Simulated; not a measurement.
# YPt, PBE: a self-consistent calculation at fixed positions

Program: an electronic-structure code (development build), plane waves with its own PAW datasets. The cell is a crystal's, with a point defect. It was generated, and needn't be a real material.

## Input

Lengths are in Å, energies in eV and positions fractional. Keys for the starting density, mixing and convergence are left out.

```yaml
crystal:
  lattice:
    - [-0.07245, 3.264543, 3.252666]
    - [3.168113, -0.048025, 3.228241]
    - [3.284388, 3.356392, -0.1643]
  atoms:
    - { symbol: "Y", position: [0.489187, 0.494713, 0.511149] }
    - { symbol: Pt, position: [0.214723, 0.260279, 0.260862] }
kpoints:
  mp_grid: { grid: [5, 5, 5], shift: [0.0, 0.0, 0.5] }
magnetization:
  spin_polarized: false
scf:
  occupations: { method: fermi_dirac }
  lower_state_search: "off"
hamiltonian:
  pseudopotentials: { kind: paw }
  xc: pbe
basis:
  ecutwfc: 420
```

## Result

- Free energy: -16372.5085 eV per cell, -8186.2543 eV per atom (its zero depends on the PAW datasets)
- Energy extrapolated to zero smearing: -16372.4695 eV per cell
- Valence electrons: 29
- k-points at the start of the run: 63
- Spin: not polarised

Electrons near each atom are the smooth valence density's integral over a sphere (radii in Å: Y 1.40, Pt 1.40). The spheres may overlap, only waves up to 11 Å⁻¹ are summed, and the values aren't ionic charges.

| Atom | Electrons |
|---|---|
| Y 1 | 8.80 |
| Pt 2 | 16.96 |

Long-wave Fourier components of the smooth valence density, as its integral over the cell times exp(-iG·r), in electrons:

| h k l | d, Å | Re | Im |
|---|---|---|---|
| 0 0 1 | 3.960 | -7.64 | -12.9 |
| 1 0 0 | 3.819 | -3.60 | -13.3 |
| 0 1 0 | 3.777 | -7.30 | -13.2 |
| 1 1 1 | 3.707 | -7.48 | 12.6 |
| 1 0 1 | 3.332 | -5.96 | -1.80 |
| 1 1 0 | 3.316 | -5.95 | -1.29 |
| 0 1 1 | 3.258 | -5.88 | 1.37 |
| 0 1 -1 | 2.401 | 12.4 | 0.46 |
| 1 0 -1 | 2.393 | 12.0 | 2.97 |
| 1 1 2 | 2.343 | 12.0 | -0.01 |
| 1 -1 0 | 2.316 | 11.5 | 2.40 |
| 2 1 1 | 2.303 | 11.3 | 2.79 |
| 1 2 1 | 2.261 | 11.4 | 0.41 |
| 1 1 -1 | 2.056 | -1.46 | -6.98 |

This state isn't known to be the ground state.
